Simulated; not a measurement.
# F6KAgCs2, BLYP: a self-consistent calculation at fixed positions

Program: an electronic-structure code (development build), plane waves with its own PAW datasets. The cell matches entry 1509285 of the Crystallography Open Database, at 1.021 times its volume per atom.

## Input

Lengths are in Å, energies in eV and positions fractional. Keys for the starting density, mixing and convergence are left out.

```yaml
crystal:
  lattice:
    - [0.0, 4.619571, 4.619571]
    - [4.619571, 0.0, 4.619571]
    - [4.619571, 4.619571, 0.0]
  atoms:
    - { symbol: F, position: [0.77, 0.23, 0.23] }
    - { symbol: F, position: [0.23, 0.77, 0.23] }
    - { symbol: F, position: [0.23, 0.77, 0.77] }
    - { symbol: F, position: [0.77, 0.23, 0.77] }
    - { symbol: F, position: [0.23, 0.23, 0.77] }
    - { symbol: F, position: [0.77, 0.77, 0.23] }
    - { symbol: K, position: [0.5, 0.5, 0.5] }
    - { symbol: Ag, position: [0.0, 0.0, 0.0] }
    - { symbol: Cs, position: [0.25, 0.25, 0.25] }
    - { symbol: Cs, position: [0.75, 0.75, 0.75] }
kpoints:
  mp_grid: { grid: [4, 4, 4], shift: [0.0, 0.0, 0.0] }
magnetization:
  spin_polarized: false
scf:
  occupations: { method: gaussian, width: 0.2021 }
  lower_state_search: "off"
hamiltonian:
  pseudopotentials: { kind: paw }
  xc: blyp
basis:
  ecutwfc: 420
```

## Result

- Free energy: -25398.0054 eV per cell, -2539.8005 eV per atom (its zero depends on the PAW datasets)
- Energy extrapolated to zero smearing: -25397.9007 eV per cell
- Valence electrons: 88
- k-points at the start of the run: 8
- Spin: not polarised

Electrons near each atom are the smooth valence density's integral over a sphere (radii in Å: F 0.96, K 1.40, Ag 1.40, Cs 1.40). The spheres may overlap, only waves up to 11 Å⁻¹ are summed, and the values aren't ionic charges.

| Atom | Electrons |
|---|---|
| F 1 | 6.65 |
| F 2 | 6.65 |
| F 3 | 6.65 |
| F 4 | 6.65 |
| F 5 | 6.65 |
| F 6 | 6.65 |
| K 7 | 7.93 |
| Ag 8 | 17.99 |
| Cs 9 | 6.68 |
| Cs 10 | 6.68 |

Long-wave Fourier components of the smooth valence density, as its integral over the cell times exp(-iG·r), in electrons:

| h k l | d, Å | Re | Im |
|---|---|---|---|
| 0 0 1 | 5.334 | 14.0 | 0.00 |
| 0 1 0 | 5.334 | 14.0 | 0.00 |
| 1 0 0 | 5.334 | 14.0 | 0.00 |
| 1 1 1 | 5.334 | 14.0 | 0.00 |
| 0 1 1 | 4.620 | 24.6 | 0.00 |
| 1 0 1 | 4.620 | 24.6 | 0.00 |
| 1 1 0 | 4.620 | 24.6 | 0.00 |
| 1 2 1 | 3.267 | 14.8 | 0.00 |
| 2 1 1 | 3.267 | 14.8 | 0.00 |
| 0 1 -1 | 3.267 | 14.8 | 0.00 |
| 1 0 -1 | 3.267 | 14.8 | 0.00 |
| 1 1 2 | 3.267 | 14.8 | 0.00 |
| 1 -1 0 | 3.267 | 14.8 | 0.00 |
| 0 1 2 | 2.786 | 5.80 | 0.00 |

This state isn't known to be the ground state.
